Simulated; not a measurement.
# Br2Li2O4H8, PBE: a self-consistent calculation at fixed positions

Program: an electronic-structure code (development build), plane waves with its own PAW datasets. The cell comes from a database entry, at a slightly scaled volume.

## Input

Lengths are in Å, energies in eV and positions fractional. Keys for the starting density, mixing and convergence are left out.

```yaml
crystal:
  lattice:
    - [5.316816, 0.0, 0.0]
    - [2.654325, 5.842489, 0.0]
    - [0.889467, 2.723894, 5.751984]
  atoms:
    - { symbol: Br, position: [0.25544, 0.12204, 0.23322] }
    - { symbol: Br, position: [0.74456, 0.87796, 0.76678] }
    - { symbol: Li, position: [0.309, 0.378, 0.483] }
    - { symbol: Li, position: [0.691, 0.622, 0.517] }
    - { symbol: O, position: [0.9858, 0.7182, 0.2951] }
    - { symbol: O, position: [0.0142, 0.2818, 0.7049] }
    - { symbol: O, position: [0.6131, 0.4807, 0.2914] }
    - { symbol: O, position: [0.3869, 0.5193, 0.7086] }
    - { symbol: H, position: [0.978946, 0.862133, 0.315071] }
    - { symbol: H, position: [0.021054, 0.137867, 0.684929] }
    - { symbol: H, position: [0.808113, 0.371732, 0.301509] }
    - { symbol: H, position: [0.191887, 0.628268, 0.698491] }
    - { symbol: H, position: [0.58352, 0.622471, 0.138905] }
    - { symbol: H, position: [0.41648, 0.377529, 0.861095] }
    - { symbol: H, position: [0.967163, 0.779301, 0.127484] }
    - { symbol: H, position: [0.032837, 0.220699, 0.872516] }
kpoints:
  mp_grid: { grid: [4, 4, 3], shift: [0.5, 0.5, 0.0] }
magnetization:
  spin_polarized: false
scf:
  occupations: { method: fermi_dirac }
  lower_state_search: "off"
hamiltonian:
  pseudopotentials: { kind: paw }
  xc: pbe
basis:
  ecutwfc: 420
```

## Result

- Free energy: -8381.1583 eV per cell, -523.8224 eV per atom (its zero depends on the PAW datasets)
- Energy extrapolated to zero smearing: -8381.1583 eV per cell
- Valence electrons: 52
- k-points at the start of the run: 24
- Spin: not polarised

Electrons near each atom are the smooth valence density's integral over a sphere (radii in Å: Br 1.40, Li 1.40, O 0.95, H 0.66). The spheres may overlap, only waves up to 11 Å⁻¹ are summed, and the values aren't ionic charges.

| Atom | Electrons |
|---|---|
| Br 1 | 6.10 |
| Br 2 | 6.10 |
| Li 3 | 3.04 |
| Li 4 | 3.04 |
| O 5 | 6.02 |
| O 6 | 6.02 |
| O 7 | 6.01 |
| O 8 | 6.01 |
| H 9 | 1.03 |
| H 10 | 1.03 |
| H 11 | 1.04 |
| H 12 | 1.04 |
| H 13 | 1.03 |
| H 14 | 1.03 |
| H 15 | 1.03 |
| H 16 | 1.03 |

Long-wave Fourier components of the smooth valence density, as its integral over the cell times exp(-iG·r), in electrons:

| h k l | d, Å | Re | Im |
|---|---|---|---|
| 0 0 1 | 5.752 | -8.79 | 0.00 |
| 0 1 0 | 5.280 | -9.83 | 0.00 |
| 0 1 1 | 5.136 | 10.3 | 0.00 |
| 1 0 0 | 4.833 | 2.53 | 0.00 |
| 1 1 0 | 4.585 | -1.24 | 0.00 |
| 1 1 1 | 4.320 | -2.87 | 0.00 |
| 1 0 -1 | 3.805 | -0.39 | 0.00 |
| 1 0 1 | 3.604 | 1.07 | 0.00 |
| 0 1 -1 | 3.257 | 1.58 | 0.00 |
| 0 1 2 | 3.156 | -0.52 | 0.00 |
| 1 2 1 | 3.133 | 1.96 | 0.00 |
| 1 -1 -1 | 3.045 | 17.6 | 0.00 |
| 1 -1 0 | 3.018 | 13.7 | 0.00 |
| 0 2 1 | 2.920 | -5.61 | 0.00 |

This state isn't known to be the ground state.
